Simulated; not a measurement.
# S4Mo2, r2SCAN: a self-consistent calculation at fixed positions

Program: an electronic-structure code (development build), plane waves with its own PAW datasets. The cell is a known structure type with other elements put in, at an estimated volume. It was generated, and needn't be a real material.

## Input

Lengths are in Å, energies in eV and positions fractional. Keys for the starting density, mixing and convergence are left out.

```yaml
crystal:
  lattice:
    - [1.551583, 0.895808, 6.093213]
    - [0.0, -1.791616, 6.093213]
    - [4.654747, -2.687424, 0.0]
  atoms:
    - { symbol: S, position: [0.1245, 0.1245, 0.6252] }
    - { symbol: S, position: [0.6245, 0.6245, 0.1252] }
    - { symbol: Mo, position: [0.0, 0.0, 0.3333], spin: 2.0 }
    - { symbol: Mo, position: [0.5, 0.5, 0.8333], spin: 2.0 }
    - { symbol: S, position: [0.375, 0.375, 0.2083] }
    - { symbol: S, position: [0.875, 0.875, 0.7083] }
kpoints:
  mp_grid: { grid: [6, 6, 4], shift: [0.0, 0.0, 0.5] }
magnetization:
  spin_polarized: true
scf:
  occupations: { method: fermi_dirac }
hamiltonian:
  pseudopotentials: { kind: paw }
  xc: r2scan
basis:
  ecutwfc: 500
```

## Result

- Free energy: -13563.9979 eV per cell, -2260.6663 eV per atom (its zero depends on the PAW datasets)
- Energy extrapolated to zero smearing: -13563.9977 eV per cell
- Valence electrons: 52
- k-points at the start of the run: 42
- Spin: collinear, with every site's spin moment under 0.01 μB

Electrons near each atom are the smooth valence density's integral over a sphere (radii in Å: S 1.32, Mo 1.40). The spheres may overlap, only waves up to 11 Å⁻¹ are summed, and the values aren't ionic charges.

| Atom | Electrons |
|---|---|
| S 1 | 5.62 |
| S 2 | 5.62 |
| Mo 3 | 13.18 |
| Mo 4 | 13.18 |
| S 5 | 5.61 |
| S 6 | 5.61 |

Long-wave Fourier components of the smooth valence density, as its integral over the cell times exp(-iG·r), in electrons:

| h k l | d, Å | Re | Im |
|---|---|---|---|
| 1 1 0 | 6.093 | 23.7 | 0.00 |
| 2 2 0 | 3.047 | 5.05 | -0.07 |
| 0 1 1 | 2.659 | -10.4 | -5.38 |
| 1 0 1 | 2.659 | -10.4 | -5.38 |
| 0 0 2 | 2.659 | -10.4 | 5.38 |
| 1 0 -1 | 2.578 | -8.41 | 7.78 |
| 0 1 -1 | 2.578 | -8.41 | 7.78 |
| 1 1 2 | 2.578 | -8.42 | 7.78 |
| 1 2 1 | 2.317 | -4.06 | -12.0 |
| 2 1 1 | 2.317 | -4.06 | -12.0 |
| 1 1 -2 | 2.317 | -4.07 | -12.0 |
| 1 2 -1 | 2.165 | -2.97 | 11.9 |
| 2 1 -1 | 2.165 | -2.97 | 11.9 |
| 2 2 2 | 2.165 | -2.98 | 11.9 |

This state isn't known to be the ground state.
